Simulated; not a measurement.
# F2Ba2O2Pd, a composed functional: a self-consistent calculation at fixed positions

Program: an electronic-structure code (development build), plane waves with its own PAW datasets. The cell is a slab in vacuum. It was generated, and needn't be a real material.

## Input

Lengths are in Å, energies in eV and positions fractional. Keys for the starting density, mixing and convergence are left out.

```yaml
crystal:
  lattice:
    - [4.093778, 0.0, 0.0]
    - [2.289518, 7.300824, 0.0]
    - [0.0, 0.0, 11.406098]
  atoms:
    - { symbol: F, position: [0.20047, 0.607957, 0.220018] }
    - { symbol: F, position: [0.747009, 0.52939, 0.04097] }
    - { symbol: Ba, position: [0.309512, 0.295988, 0.084799] }
    - { symbol: Ba, position: [0.592966, 0.808573, 0.17686] }
    - { symbol: O, position: [0.944392, 0.064919, 0.133294] }
    - { symbol: O, position: [0.440571, 0.133052, 0.291666] }
    - { symbol: Pd, position: [0.997582, 0.142269, 0.309517] }
kpoints:
  mp_grid: { grid: [5, 3, 1], shift: [0.5, 0.5, 0.0] }
magnetization:
  spin_polarized: false
scf:
  occupations: { method: fermi_dirac }
  lower_state_search: "off"
hamiltonian:
  pseudopotentials: { kind: paw }
  xc:
    exchange: { pbe: { weight: 1.0, kappa: 0.855, mu: 0.1079 } }
    correlation: pbe
basis:
  ecutwfc: 420
```

## Result

- Free energy: -21271.8092 eV per cell, -3038.8299 eV per atom (its zero depends on the PAW datasets)
- Energy extrapolated to zero smearing: -21271.7535 eV per cell
- Valence electrons: 64
- k-points at the start of the run: 8
- Spin: not polarised

Electrons near each atom are the smooth valence density's integral over a sphere (radii in Å: F 0.96, Ba 1.40, O 0.95, Pd 1.40). The spheres may overlap, only waves up to 11 Å⁻¹ are summed, and the values aren't ionic charges.

| Atom | Electrons |
|---|---|
| F 1 | 6.67 |
| F 2 | 6.68 |
| Ba 3 | 7.39 |
| Ba 4 | 7.39 |
| O 5 | 5.51 |
| O 6 | 5.63 |
| Pd 7 | 17.45 |

Long-wave Fourier components of the smooth valence density, as the integral over the cell of the density times exp(-iG·r), in electrons:

| h k l | d, Å | Re | Im |
|---|---|---|---|
| 0 0 1 | 11.406 | 15.9 | -47.8 |
| 0 1 0 | 7.301 | 8.07 | -14.1 |
| 0 1 1 | 6.149 | -19.6 | -8.32 |
| 0 1 -1 | 6.149 | 1.22 | 14.6 |
| 0 0 2 | 5.703 | -18.3 | -9.91 |
| 0 1 2 | 4.494 | -4.37 | 10.8 |
| 0 1 -2 | 4.494 | -22.3 | -4.47 |
| 1 1 0 | 3.974 | 2.33 | -8.69 |
| 1 0 0 | 3.906 | 9.42 | -1.54 |
| 0 0 3 | 3.802 | 7.61 | 3.21 |
| 1 1 1 | 3.753 | -8.59 | -4.39 |
| 1 1 -1 | 3.753 | 0.38 | 3.17 |
| 1 0 1 | 3.696 | -7.78 | -4.93 |
| 1 0 -1 | 3.696 | 1.05 | 12.5 |

This state isn't known to be the ground state.
